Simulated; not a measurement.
# HoPt3, a composed functional: a self-consistent calculation at fixed positions

Program: an electronic-structure code (development build), plane waves with its own PAW datasets. The cell is a known structure type with other elements put in, then strained and with its atoms displaced. It was generated, and needn't be a real material.

## Input

Lengths are in Å, energies in eV and positions fractional. Keys for the starting density, mixing and convergence are left out.

```yaml
crystal:
  lattice:
    - [3.97032, -0.063133, 0.058223]
    - [-0.063133, 4.015496, 0.095295]
    - [0.058223, 0.095295, 3.894298]
  atoms:
    - { symbol: Ho, position: [0.026204, 0.945952, 0.029004] }
    - { symbol: Pt, position: [0.98435, 0.482273, 0.574396] }
    - { symbol: Pt, position: [0.528904, 0.079204, 0.498925] }
    - { symbol: Pt, position: [0.521922, 0.492089, 0.92304] }
kpoints:
  mp_grid: { grid: [5, 5, 5], shift: [0.0, 0.0, 0.5] }
magnetization:
  spin_polarized: false
scf:
  occupations: { method: fermi_dirac }
  lower_state_search: "off"
hamiltonian:
  pseudopotentials: { kind: paw }
  xc:
    exchange: { pbe: { weight: 1.0, kappa: 1.159, mu: 0.1494 } }
    correlation: { pbe: { weight: 1.0, beta: 0.0419 } }
basis:
  ecutwfc: 420
```

## Result

- Free energy: -48549.5137 eV per cell, -12137.3784 eV per atom (its zero depends on the PAW datasets)
- Energy extrapolated to zero smearing: -48549.1672 eV per cell
- Valence electrons: 75
- k-points at the start of the run: 63
- Spin: not polarised

Electrons near each atom are the smooth valence density's integral over a sphere (radii in Å: Ho 1.40, Pt 1.40). The spheres may overlap, only waves up to 11 Å⁻¹ are summed, and the values aren't ionic charges.

| Atom | Electrons |
|---|---|
| Ho 1 | 19.47 |
| Pt 2 | 17.64 |
| Pt 3 | 17.43 |
| Pt 4 | 17.63 |

Long-wave Fourier components of the smooth valence density, as its integral over the cell times exp(-iG·r), in electrons:

| h k l | d, Å | Re | Im |
|---|---|---|---|
| 0 1 0 | 4.010 | 0.25 | -3.18 |
| 1 0 0 | 3.967 | 2.73 | 2.93 |
| 0 0 1 | 3.890 | 2.31 | 9.10 |
| 1 -1 0 | 2.868 | 1.45 | -11.4 |
| 0 1 1 | 2.863 | 4.59 | -1.93 |
| 1 0 1 | 2.821 | 3.16 | -5.95 |
| 1 1 0 | 2.775 | 4.97 | 5.57 |
| 1 0 -1 | 2.736 | 5.98 | -1.21 |
| 0 1 -1 | 2.726 | 1.65 | 20.6 |
| 1 -1 -1 | 2.322 | 31.6 | -2.48 |
| 1 1 1 | 2.321 | 32.5 | -4.08 |
| 1 -1 1 | 2.294 | 30.5 | -5.73 |
| 1 1 -1 | 2.202 | 27.6 | -0.44 |
| 0 2 0 | 2.005 | 23.3 | 2.49 |

This state isn't known to be the ground state.
